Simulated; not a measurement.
# P4Ti4Gd2, r2SCAN: a self-consistent calculation at fixed positions

Program: an electronic-structure code (development build), plane waves with its own PAW datasets. The cell is a known structure type with other elements put in, at an estimated volume. It was generated, and needn't be a real material.

## Input

Lengths are in Å, energies in eV and positions fractional. Keys for the starting density, mixing and convergence are left out.

```yaml
crystal:
  lattice:
    - [2.04573785, 3.54332173, 6.5709427]
    - [-2.04573785, 3.54332173, 0.0]
    - [2.04573785, 3.54332173, -6.5709427]
  atoms:
    - { symbol: P, position: [0.2989, 0.3334, 0.0344] }
    - { symbol: P, position: [0.7989, 0.3334, 0.5344] }
    - { symbol: P, position: [0.2011, 0.6666, 0.4656] }
    - { symbol: P, position: [0.7011, 0.6666, 0.9656] }
    - { symbol: Ti, position: [0.48515, 0.3334, 0.84815], spin: 1.0 }
    - { symbol: Ti, position: [0.98515, 0.3334, 0.34815], spin: -1.0 }
    - { symbol: Ti, position: [0.01485, 0.6666, 0.65185], spin: 1.0 }
    - { symbol: Ti, position: [0.51485, 0.6666, 0.15185], spin: -1.0 }
    - { symbol: Gd, position: [0.0, 0.0, 0.0], spin: 7.0 }
    - { symbol: Gd, position: [0.5, 0.0, 0.5], spin: -7.0 }
kpoints:
  mp_grid: { grid: [3, 5, 3], shift: [0.0, 0.0, 0.0] }
magnetization:
  spin_polarized: true
scf:
  occupations: { method: fermi_dirac }
hamiltonian:
  pseudopotentials: { kind: paw }
  xc: r2scan
basis:
  ecutwfc: 500
```

## Result

- Free energy: -31758.9298 eV per cell, -3175.8930 eV per atom (its zero depends on the PAW datasets)
- Energy extrapolated to zero smearing: -31758.8129 eV per cell
- Valence electrons: 104
- k-points at the start of the run: 23
- Spin: collinear
- Total spin moment of the cell: about 0.0 μB

Electrons near each atom are the smooth valence density's integral over a sphere (radii in Å: P 1.39, Ti 1.40, Gd 1.40). The spheres may overlap, only waves up to 11 Å⁻¹ are summed, and the values aren't ionic charges. The spin moments are the program's own, from other spheres that don't overlap.

| Atom | Electrons | Spin moment, μB |
|---|---|---|
| P 1 | 4.94 | -0.01 |
| P 2 | 4.94 | 0.01 |
| P 3 | 4.94 | 0.01 |
| P 4 | 4.94 | -0.01 |
| Ti 5 | 11.09 | 0.01 |
| Ti 6 | 11.09 | -0.01 |
| Ti 7 | 11.09 | -0.01 |
| Ti 8 | 11.09 | 0.01 |
| Gd 9 | 15.74 | 7.08 |
| Gd 10 | 15.74 | -7.08 |

Long-wave Fourier components of the smooth valence density, as its integral over the cell times exp(-iG·r), in electrons:

| h k l | d, Å | Re | Im |
|---|---|---|---|
| 1 0 -1 | 6.571 | 2.11 | 0.00 |
| 1 0 1 | 3.543 | 2.13 | 0.00 |
| 0 1 0 | 3.543 | 2.11 | 0.00 |
| 1 1 1 | 3.543 | 2.13 | 0.00 |
| 2 0 -2 | 3.285 | 9.24 | 0.00 |
| 0 0 2 | 3.119 | 18.8 | 0.00 |
| 1 1 -1 | 3.119 | 44.5 | 0.00 |
| 2 0 0 | 3.119 | 44.5 | 0.00 |
| 1 -1 -1 | 3.119 | 18.8 | 0.00 |
| 0 1 2 | 3.119 | 44.5 | 0.00 |
| 2 1 0 | 3.119 | 18.8 | 0.00 |
| 1 0 -3 | 2.409 | 40.0 | 0.00 |
| 2 -1 -2 | 2.409 | 40.0 | 0.00 |
| 2 1 -2 | 2.409 | 0.66 | 0.00 |

This state isn't known to be the ground state.
